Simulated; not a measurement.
# Hg4Lu4, a composed functional: a self-consistent calculation at fixed positions

Program: an electronic-structure code (development build), plane waves with its own PAW datasets. The cell is strained, with displaced atoms. It was generated, and needn't be a real material.

## Input

Lengths are in Å, energies in eV and positions fractional. Keys for the starting density, mixing and convergence are left out.

```yaml
crystal:
  lattice:
    - [3.441073, -0.014249, -3.573835]
    - [-0.070559, 7.220997, -0.042062]
    - [3.415509, -0.056311, 3.548272]
  atoms:
    - { symbol: Hg, position: [0.015429, 0.996577, 0.020433] }
    - { symbol: Hg, position: [0.97054, 0.478312, 0.976479] }
    - { symbol: Hg, position: [0.51911, 0.992352, 0.484131] }
    - { symbol: Hg, position: [0.435951, 0.467657, 0.494535] }
    - { symbol: Lu, position: [0.014807, 0.290933, 0.459825] }
    - { symbol: Lu, position: [0.025089, 0.696851, 0.516725] }
    - { symbol: Lu, position: [0.455771, 0.259047, 0.027907] }
    - { symbol: Lu, position: [0.539992, 0.728199, 0.018655] }
kpoints:
  mp_grid: { grid: [4, 3, 4], shift: [0.0, 0.0, 0.5] }
magnetization:
  spin_polarized: false
scf:
  occupations: { method: methfessel_paxton, width: 0.0226 }
  lower_state_search: "off"
hamiltonian:
  pseudopotentials: { kind: paw }
  xc: { exchange: rpbe, correlation: vwn5 }
basis:
  ecutwfc: 420
```

## Result

- Free energy: -115005.1970 eV per cell, -14375.6496 eV per atom (its zero depends on the PAW datasets)
- Energy extrapolated to zero smearing: -115005.1970 eV per cell
- Valence electrons: 180
- k-points at the start of the run: 24
- Spin: not polarised

Electrons near each atom are the smooth valence density's integral over a sphere (radii in Å: Hg 1.40, Lu 1.40). The spheres may overlap, only waves up to 11 Å⁻¹ are summed, and the values aren't ionic charges.

| Atom | Electrons |
|---|---|
| Hg 1 | 18.76 |
| Hg 2 | 19.02 |
| Hg 3 | 18.74 |
| Hg 4 | 19.13 |
| Lu 5 | 23.23 |
| Lu 6 | 23.03 |
| Lu 7 | 23.02 |
| Lu 8 | 22.91 |

Long-wave Fourier components of the smooth valence density, as its integral over the cell times exp(-iG·r), in electrons:

| h k l | d, Å | Re | Im |
|---|---|---|---|
| 0 1 0 | 7.220 | -17.3 | -5.62 |
| 1 0 0 | 4.957 | 2.28 | -8.95 |
| 0 0 1 | 4.920 | 0.05 | -11.2 |
| 0 1 -1 | 4.109 | 15.3 | 4.72 |
| 1 -1 0 | 4.099 | 1.25 | 4.78 |
| 1 1 0 | 4.075 | -19.0 | 4.37 |
| 0 1 1 | 4.024 | -0.12 | -3.51 |
| 0 2 0 | 3.610 | -12.6 | 6.18 |
| 1 0 -1 | 3.561 | -16.4 | 4.64 |
| 1 0 1 | 3.428 | -18.5 | 13.7 |
| 1 1 -1 | 3.209 | 10.4 | -14.8 |
| 1 -1 -1 | 3.179 | 18.4 | -3.90 |
| 1 -1 1 | 3.121 | 28.6 | -13.2 |
| 1 1 1 | 3.073 | 1.86 | -15.2 |

This state isn't known to be the ground state.
